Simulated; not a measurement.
# Li2, PBE: a self-consistent calculation at fixed positions

Program: an electronic-structure code (development build), plane waves with its own PAW datasets. The system is an isolated atom, molecule or cluster in a periodic box.

## Input

Lengths are in Å, energies in eV and positions fractional. Keys for the starting density, mixing and convergence are left out.

```yaml
crystal:
  lattice:
    - [7.759796, 0.0, 0.0]
    - [0.0, 11.28692, 0.0]
    - [0.0, 0.0, 7.490613]
  atoms:
    - { symbol: Li, position: [0.092635, 0.548938, 0.055301] }
    - { symbol: Li, position: [0.964237, 0.798958, 0.188809] }
kpoints:
  mp_grid: { grid: [1, 1, 1], shift: [0.0, 0.0, 0.0] }
magnetization:
  spin_polarized: false
scf:
  occupations: { method: fermi_dirac }
  lower_state_search: "off"
hamiltonian:
  pseudopotentials: { kind: paw }
  xc: pbe
basis:
  ecutwfc: 420
```

## Result

- Free energy: -407.2070 eV per cell, -203.6035 eV per atom (its zero depends on the PAW datasets)
- Energy extrapolated to zero smearing: -407.2050 eV per cell
- Valence electrons: 6
- k-points at the start of the run: 1
- Spin: not polarised

Electrons near each atom are the smooth valence density's integral over a sphere (radii in Å: Li 1.40). The spheres may overlap, only waves up to 11 Å⁻¹ are summed, and the values aren't ionic charges.

| Atom | Electrons |
|---|---|
| Li 1 | 2.22 |
| Li 2 | 2.22 |

Long-wave Fourier components of the smooth valence density, as its integral over the cell times exp(-iG·r), in electrons:

| h k l | d, Å | Re | Im |
|---|---|---|---|
| 0 1 0 | 11.287 | -1.91 | 3.69 |
| 1 0 0 | 7.760 | 4.62 | -0.83 |
| 0 0 1 | 7.491 | 3.31 | -3.19 |
| 1 1 0 | 6.394 | -1.32 | 4.26 |
| 1 -1 0 | 6.394 | -1.29 | -1.68 |
| 0 1 1 | 6.241 | 0.58 | 1.94 |
| 0 1 -1 | 6.241 | -4.20 | 1.42 |
| 0 2 0 | 5.644 | -0.27 | -0.38 |
| 1 0 1 | 5.389 | 2.61 | -3.62 |
| 1 0 -1 | 5.389 | 2.64 | 1.76 |
| 1 1 1 | 4.863 | 1.40 | 2.77 |
| 1 1 -1 | 4.863 | -3.77 | 2.08 |
| 1 -1 1 | 4.863 | -3.16 | -0.47 |
| 1 -1 -1 | 4.863 | 0.02 | -0.18 |

This state isn't known to be the ground state.
